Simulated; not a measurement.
# F6CdTi, PBE: a self-consistent calculation at fixed positions

Program: an electronic-structure code (development build), plane waves with its own PAW datasets. The cell is strained, with displaced atoms. It was generated, and needn't be a real material.

## Input

Lengths are in Å, energies in eV and positions fractional. Keys for the starting density, mixing and convergence are left out.

```yaml
crystal:
  lattice:
    - [5.702698, 0.060498, 0.01901]
    - [-2.798956, 4.513756, -0.079078]
    - [-2.817109, 1.413526, 4.682247]
  atoms:
    - { symbol: F, position: [0.370352, 0.952893, 0.214808] }
    - { symbol: F, position: [0.033742, 0.232339, 0.214743] }
    - { symbol: F, position: [0.7957, 0.62508, 0.228737] }
    - { symbol: F, position: [0.612348, 0.027024, 0.796955] }
    - { symbol: F, position: [0.968822, 0.76645, 0.821005] }
    - { symbol: F, position: [0.224449, 0.399086, 0.795584] }
    - { symbol: Cd, position: [0.999149, 0.020148, 0.983979] }
    - { symbol: Ti, position: [0.496935, 0.488818, 0.500911] }
kpoints:
  mp_grid: { grid: [4, 4, 4], shift: [0.5, 0.0, 0.5] }
magnetization:
  spin_polarized: false
scf:
  occupations: { method: fermi_dirac }
  lower_state_search: "off"
hamiltonian:
  pseudopotentials: { kind: paw }
  xc: pbe
basis:
  ecutwfc: 420
```

## Result

- Free energy: -15599.8851 eV per cell, -1949.9856 eV per atom (its zero depends on the PAW datasets)
- Energy extrapolated to zero smearing: -15599.7941 eV per cell
- Valence electrons: 74
- k-points at the start of the run: 32
- Spin: not polarised

Electrons near each atom are the smooth valence density's integral over a sphere (radii in Å: F 0.96, Cd 1.40, Ti 1.40). The spheres may overlap, only waves up to 11 Å⁻¹ are summed, and the values aren't ionic charges.

| Atom | Electrons |
|---|---|
| F 1 | 6.65 |
| F 2 | 6.65 |
| F 3 | 6.64 |
| F 4 | 6.67 |
| F 5 | 6.71 |
| F 6 | 6.70 |
| Cd 7 | 19.99 |
| Ti 8 | 9.92 |

Long-wave Fourier components of the smooth valence density, as the integral over the cell of the density times exp(-iG·r), in electrons:

| h k l | d, Å | Re | Im |
|---|---|---|---|
| 0 0 1 | 4.713 | 17.5 | 0.89 |
| 1 0 0 | 4.597 | 13.5 | -0.88 |
| 1 -1 -1 | 4.499 | 12.9 | 1.07 |
| 0 1 0 | 4.363 | 11.3 | -1.11 |
| 1 0 -1 | 4.034 | 24.8 | -0.23 |
| 1 -1 0 | 4.002 | 22.5 | 1.72 |
| 0 1 1 | 3.769 | 23.7 | 0.58 |
| 2 -1 -1 | 2.851 | 3.08 | -1.12 |
| 1 0 1 | 2.849 | 22.4 | -0.30 |
| 0 1 -1 | 2.832 | 21.4 | -1.20 |
| 1 -1 -2 | 2.813 | 20.8 | -2.46 |
| 1 1 0 | 2.699 | 4.11 | -0.40 |
| 1 -2 -1 | 2.650 | 6.48 | -0.38 |
| 1 -1 1 | 2.458 | 0.56 | 2.61 |

This state isn't known to be the ground state.
